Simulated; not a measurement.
# P2Ca6N2, a composed functional: a self-consistent calculation at fixed positions

Program: an electronic-structure code (development build), plane waves with its own PAW datasets. The cell is a crystal's, with a point defect. It was generated, and needn't be a real material.

## Input

Lengths are in Å, energies in eV and positions fractional. Keys for the starting density, mixing and convergence are left out.

```yaml
crystal:
  lattice:
    - [4.857263, -0.004873, -4.559804]
    - [0.030148, 4.794442, 0.035021]
    - [5.080443, 0.065169, 4.782984]
  atoms:
    - { symbol: P, position: [0.246055, 0.49917, 0.755193] }
    - { symbol: Ca, position: [0.747006, 0.503019, 0.25032] }
    - { symbol: Ca, position: [0.015123, 0.011761, 0.512659] }
    - { symbol: Ca, position: [0.502958, 0.98398, 0.010024] }
    - { symbol: Ca, position: [0.254479, 0.514153, 0.251718] }
    - { symbol: Ca, position: [0.757797, 0.509482, 0.739195] }
    - { symbol: "N", position: [0.99579, 0.483912, 0.488621] }
    - { symbol: "N", position: [0.498373, 0.500581, 0.992546] }
    - { symbol: P, position: [0.006652, 0.00293, 0.00285] }
    - { symbol: Ca, position: [0.497178, 0.982446, 0.519275] }
kpoints:
  mp_grid: { grid: [3, 4, 3], shift: [0.5, 0.0, 0.5] }
magnetization:
  spin_polarized: false
scf:
  occupations: { method: fermi_dirac, width: 0.0364 }
  lower_state_search: "off"
hamiltonian:
  pseudopotentials: { kind: paw }
  xc: { exchange: pbe, correlation: pbe }
total_charge: 1
basis:
  ecutwfc: 420
```

## Result

- Free energy: -13190.4318 eV per cell, -1319.0432 eV per atom (its zero depends on the PAW datasets)
- Energy extrapolated to zero smearing: -13190.4122 eV per cell
- Valence electrons: 79
- k-points at the start of the run: 19
- Spin: not polarised

Electrons near each atom are the smooth valence density's integral over a sphere (radii in Å: P 1.39, Ca 1.40, N 1.02). The spheres may overlap, only waves up to 11 Å⁻¹ are summed, and the values aren't ionic charges.

| Atom | Electrons |
|---|---|
| P 1 | 3.96 |
| Ca 2 | 8.51 |
| Ca 3 | 8.55 |
| Ca 4 | 8.53 |
| Ca 5 | 8.58 |
| Ca 6 | 8.57 |
| N 7 | 4.71 |
| N 8 | 4.68 |
| P 9 | 4.04 |
| Ca 10 | 8.44 |

Long-wave Fourier components of the smooth valence density, as its integral over the cell times exp(-iG·r), in electrons:

| h k l | d, Å | Re | Im |
|---|---|---|---|
| 0 0 1 | 6.963 | -4.79 | -3.54 |
| 1 0 0 | 6.649 | -4.19 | 3.55 |
| 1 0 1 | 4.965 | -17.4 | 0.55 |
| 0 1 0 | 4.794 | -9.12 | 1.78 |
| 1 0 -1 | 4.667 | -9.10 | -0.20 |
| 0 1 1 | 3.984 | -2.97 | 5.83 |
| 0 1 -1 | 3.914 | -3.59 | -4.19 |
| 1 -1 0 | 3.893 | -3.92 | -2.46 |
| 1 1 0 | 3.884 | -3.86 | -7.30 |
| 0 0 2 | 3.482 | 7.62 | -3.11 |
| 1 1 1 | 3.469 | 7.98 | 1.27 |
| 1 -1 1 | 3.428 | 7.85 | 1.18 |
| 1 -1 -1 | 3.368 | -0.37 | -0.33 |
| 2 0 0 | 3.325 | 7.61 | -0.29 |

This state isn't known to be the ground state.
